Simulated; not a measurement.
# B2Ir3Er, a composed functional: a self-consistent calculation at fixed positions

Program: an electronic-structure code (development build), plane waves with its own PAW datasets. The cell is a slab in vacuum. It was generated, and needn't be a real material.

## Input

Lengths are in Å, energies in eV and positions fractional. Keys for the starting density, mixing and convergence are left out.

```yaml
crystal:
  lattice:
    - [3.121746, 0.0, 0.0]
    - [0.091594, 5.39692, 0.0]
    - [0.0, 0.0, 20.94313395]
  atoms:
    - { symbol: B, position: [0.001647, 0.819111, 0.59413906] }
    - { symbol: B, position: [0.003852, 0.734285, 0.45669315] }
    - { symbol: Ir, position: [0.464089, 0.545208, 0.43358491] }
    - { symbol: Ir, position: [0.522797, 0.058641, 0.40586094] }
    - { symbol: Ir, position: [0.510451, 0.789093, 0.52457444] }
    - { symbol: Er, position: [0.015824, 0.285553, 0.53046748] }
kpoints:
  mp_grid: { grid: [6, 4, 1], shift: [0.5, 0.0, 0.0] }
magnetization:
  spin_polarized: false
scf:
  occupations: { method: methfessel_paxton, width: 0.1014 }
  lower_state_search: "off"
hamiltonian:
  pseudopotentials: { kind: paw }
  xc:
    exchange: { pbe: { weight: 1.0, kappa: 1.276, mu: 0.2348 } }
    correlation: pbe
efield:
  axis: 3
  dipole_correction: true
basis:
  ecutwfc: 420
```

## Result

- Free energy: -48335.0356 eV per cell, -8055.8393 eV per atom (its zero depends on the PAW datasets)
- Energy extrapolated to zero smearing: -48335.0324 eV per cell
- Valence electrons: 79
- k-points at the start of the run: 12
- Spin: not polarised

Electrons near each atom are the smooth valence density's integral over a sphere (radii in Å: B 1.15, Ir 1.40, Er 1.40). The spheres may overlap, only waves up to 11 Å⁻¹ are summed, and the values aren't ionic charges.

| Atom | Electrons |
|---|---|
| B 1 | 2.54 |
| B 2 | 3.77 |
| Ir 3 | 16.62 |
| Ir 4 | 15.64 |
| Ir 5 | 16.55 |
| Er 6 | 20.09 |

Long-wave Fourier components of the smooth valence density, as its integral over the cell times exp(-iG·r), in electrons:

| h k l | d, Å | Re | Im |
|---|---|---|---|
| 0 0 1 | 20.943 | -72.5 | -8.62 |
| 0 0 2 | 10.472 | 55.4 | 13.1 |
| 0 0 3 | 6.981 | -33.4 | -11.2 |
| 0 1 0 | 5.397 | -0.30 | -1.21 |
| 0 0 4 | 5.236 | 13.1 | 3.23 |
| 0 1 1 | 5.226 | 1.01 | -0.42 |
| 0 1 -1 | 5.226 | 2.01 | 2.49 |
| 0 1 2 | 4.797 | -4.43 | 0.97 |
| 0 1 -2 | 4.797 | -4.31 | -2.14 |
| 0 1 3 | 4.270 | 9.17 | 0.38 |
| 0 1 -3 | 4.270 | 4.99 | -0.14 |
| 0 0 5 | 4.189 | 1.04 | 7.97 |
| 0 1 4 | 3.758 | -12.9 | -3.27 |
| 0 1 -4 | 3.758 | -2.68 | 3.52 |

This state isn't known to be the ground state.
